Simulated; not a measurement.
# Tl2F2In2Sb2, r2SCAN: a self-consistent calculation at fixed positions

Program: an electronic-structure code (development build), plane waves with its own PAW datasets. The cell is disordered. It was generated, and needn't be a real material.

## Input

Lengths are in Å, energies in eV and positions fractional. Keys for the starting density, mixing and convergence are left out.

```yaml
crystal:
  lattice:
    - [5.803877, 1.298759, 0.041854]
    - [-0.735622, 5.310339, 0.477499]
    - [-0.466139, 0.717523, 7.136822]
  atoms:
    - { symbol: Tl, position: [0.858091, 0.834964, 0.963352] }
    - { symbol: Tl, position: [0.627463, 0.570839, 0.363327] }
    - { symbol: F, position: [0.312675, 0.82008, 0.93782] }
    - { symbol: F, position: [0.150252, 0.18903, 0.875005] }
    - { symbol: In, position: [0.153612, 0.341651, 0.239055] }
    - { symbol: In, position: [0.478076, 0.022312, 0.603319] }
    - { symbol: Sb, position: [0.096596, 0.614537, 0.610285] }
    - { symbol: Sb, position: [0.541214, 0.376535, 0.922012] }
kpoints:
  mp_grid: { grid: [3, 4, 3], shift: [0.0, 0.0, 0.5] }
magnetization:
  spin_polarized: false
scf:
  occupations: { method: fermi_dirac }
  lower_state_search: "off"
hamiltonian:
  pseudopotentials: { kind: paw }
  xc: r2scan
basis:
  ecutwfc: 500
```

## Result

- Free energy: -48755.7141 eV per cell, -6094.4643 eV per atom (its zero depends on the PAW datasets)
- Energy extrapolated to zero smearing: -48755.6371 eV per cell
- Valence electrons: 96
- k-points at the start of the run: 19
- Spin: not polarised

Electrons near each atom are the smooth valence density's integral over a sphere (radii in Å: Tl 1.40, F 0.96, In 1.40, Sb 1.40). The spheres may overlap, only waves up to 11 Å⁻¹ are summed, and the values aren't ionic charges.

| Atom | Electrons |
|---|---|
| Tl 1 | 11.18 |
| Tl 2 | 11.21 |
| F 3 | 6.64 |
| F 4 | 6.64 |
| In 5 | 11.25 |
| In 6 | 11.25 |
| Sb 7 | 12.86 |
| Sb 8 | 12.81 |

Long-wave Fourier components of the smooth valence density, as its integral over the cell times exp(-iG·r), in electrons:

| h k l | d, Å | Re | Im |
|---|---|---|---|
| 0 0 1 | 7.040 | 7.83 | 11.6 |
| 1 0 0 | 5.919 | -5.82 | -9.98 |
| 0 1 0 | 5.256 | -12.0 | 2.34 |
| 0 1 1 | 4.682 | 0.59 | 6.41 |
| 1 0 -1 | 4.651 | -3.21 | 4.50 |
| 1 0 1 | 4.419 | 6.46 | -0.74 |
| 1 1 0 | 4.122 | -11.3 | 5.75 |
| 0 1 -1 | 3.860 | 10.2 | -16.7 |
| 1 -1 0 | 3.764 | 5.86 | -7.31 |
| 1 1 1 | 3.759 | 1.56 | 4.58 |
| 1 -1 -1 | 3.591 | 9.11 | 11.5 |
| 0 0 2 | 3.520 | 11.5 | 10.6 |
| 1 1 -1 | 3.384 | 22.9 | -1.35 |
| 0 1 2 | 3.238 | 12.7 | 6.07 |

This state isn't known to be the ground state.
